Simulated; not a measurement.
# Cd2Mg2C4O12, PBE: a self-consistent calculation at fixed positions

Program: an electronic-structure code (development build), plane waves with its own PAW datasets. The cell is a slab in vacuum. It was generated, and needn't be a real material.

## Input

Lengths are in Å, energies in eV and positions fractional. Keys for the starting density, mixing and convergence are left out.

```yaml
crystal:
  lattice:
    - [4.813636, 0.0, 0.0]
    - [-2.390495, 5.459618, 0.0]
    - [0.0, 0.0, 18.636974]
  atoms:
    - { symbol: Cd, position: [0.050639, 0.987029, 0.016311] }
    - { symbol: Cd, position: [0.453301, 0.778477, 0.250986] }
    - { symbol: Mg, position: [0.763679, 0.40526, 0.143799] }
    - { symbol: Mg, position: [0.157478, 0.178454, 0.352689] }
    - { symbol: C, position: [0.423848, 0.646896, 0.080084] }
    - { symbol: C, position: [0.788795, 0.457477, 0.301144] }
    - { symbol: C, position: [0.127079, 0.100924, 0.186702] }
    - { symbol: C, position: [0.496244, 0.902279, 0.409112] }
    - { symbol: O, position: [0.082567, 0.665156, 0.1904] }
    - { symbol: O, position: [0.518856, 0.47285, 0.418781] }
    - { symbol: O, position: [0.924123, 0.759804, 0.096844] }
    - { symbol: O, position: [0.3389, 0.545688, 0.315976] }
    - { symbol: O, position: [0.660212, 0.68149, 0.184969] }
    - { symbol: O, position: [0.09364, 0.474245, 0.414985] }
    - { symbol: O, position: [0.363373, 0.08064, 0.081343] }
    - { symbol: O, position: [0.795542, 0.906349, 0.294472] }
    - { symbol: O, position: [0.588662, 0.009511, 0.177967] }
    - { symbol: O, position: [0.961429, 0.805826, 0.3993] }
    - { symbol: O, position: [0.823022, 0.087765, 0.074833] }
    - { symbol: O, position: [0.221976, 0.922551, 0.298123] }
kpoints:
  mp_grid: { grid: [4, 4, 1], shift: [0.5, 0.0, 0.0] }
magnetization:
  spin_polarized: false
scf:
  occupations: { method: fermi_dirac }
  lower_state_search: "off"
hamiltonian:
  pseudopotentials: { kind: paw }
  xc: pbe
basis:
  ecutwfc: 420
```

## Result

- Free energy: -28100.0767 eV per cell, -1405.0038 eV per atom (its zero depends on the PAW datasets)
- Energy extrapolated to zero smearing: -28099.8190 eV per cell
- Valence electrons: 148
- k-points at the start of the run: 8
- Spin: not polarised

Electrons near each atom are the smooth valence density's integral over a sphere (radii in Å: Cd 1.40, Mg 1.40, C 1.06, O 0.95). The spheres may overlap, only waves up to 11 Å⁻¹ are summed, and the values aren't ionic charges.

| Atom | Electrons |
|---|---|
| Cd 1 | 19.69 |
| Cd 2 | 21.34 |
| Mg 3 | 9.40 |
| Mg 4 | 9.33 |
| C 5 | 2.84 |
| C 6 | 2.80 |
| C 7 | 2.79 |
| C 8 | 2.75 |
| O 9 | 5.52 |
| O 10 | 5.20 |
| O 11 | 5.48 |
| O 12 | 5.62 |
| O 13 | 5.57 |
| O 14 | 5.21 |
| O 15 | 5.49 |
| O 16 | 5.67 |
| O 17 | 5.52 |
| O 18 | 5.22 |
| O 19 | 5.52 |
| O 20 | 5.56 |

Long-wave Fourier components of the smooth valence density, as its integral over the cell times exp(-iG·r), in electrons:

| h k l | d, Å | Re | Im |
|---|---|---|---|
| 0 0 1 | 18.637 | 21.6 | -100 |
| 0 0 2 | 9.319 | -16.6 | -5.83 |
| 0 0 3 | 6.212 | 17.3 | -16.7 |
| 0 1 0 | 5.460 | 22.5 | 27.2 |
| 0 1 1 | 5.239 | 49.5 | -5.48 |
| 0 1 -1 | 5.239 | 0.02 | 8.43 |
| 0 1 2 | 4.711 | 13.0 | -28.1 |
| 0 1 -2 | 4.711 | 9.01 | -12.9 |
| 0 0 4 | 4.659 | -0.01 | -8.62 |
| 1 0 0 | 4.410 | 7.10 | -6.91 |
| 1 -1 0 | 4.400 | 15.1 | 1.59 |
| 1 0 1 | 4.291 | 9.25 | 16.6 |
| 1 0 -1 | 4.291 | 15.4 | 1.07 |
| 1 -1 1 | 4.282 | 13.5 | -11.6 |

This state isn't known to be the ground state.
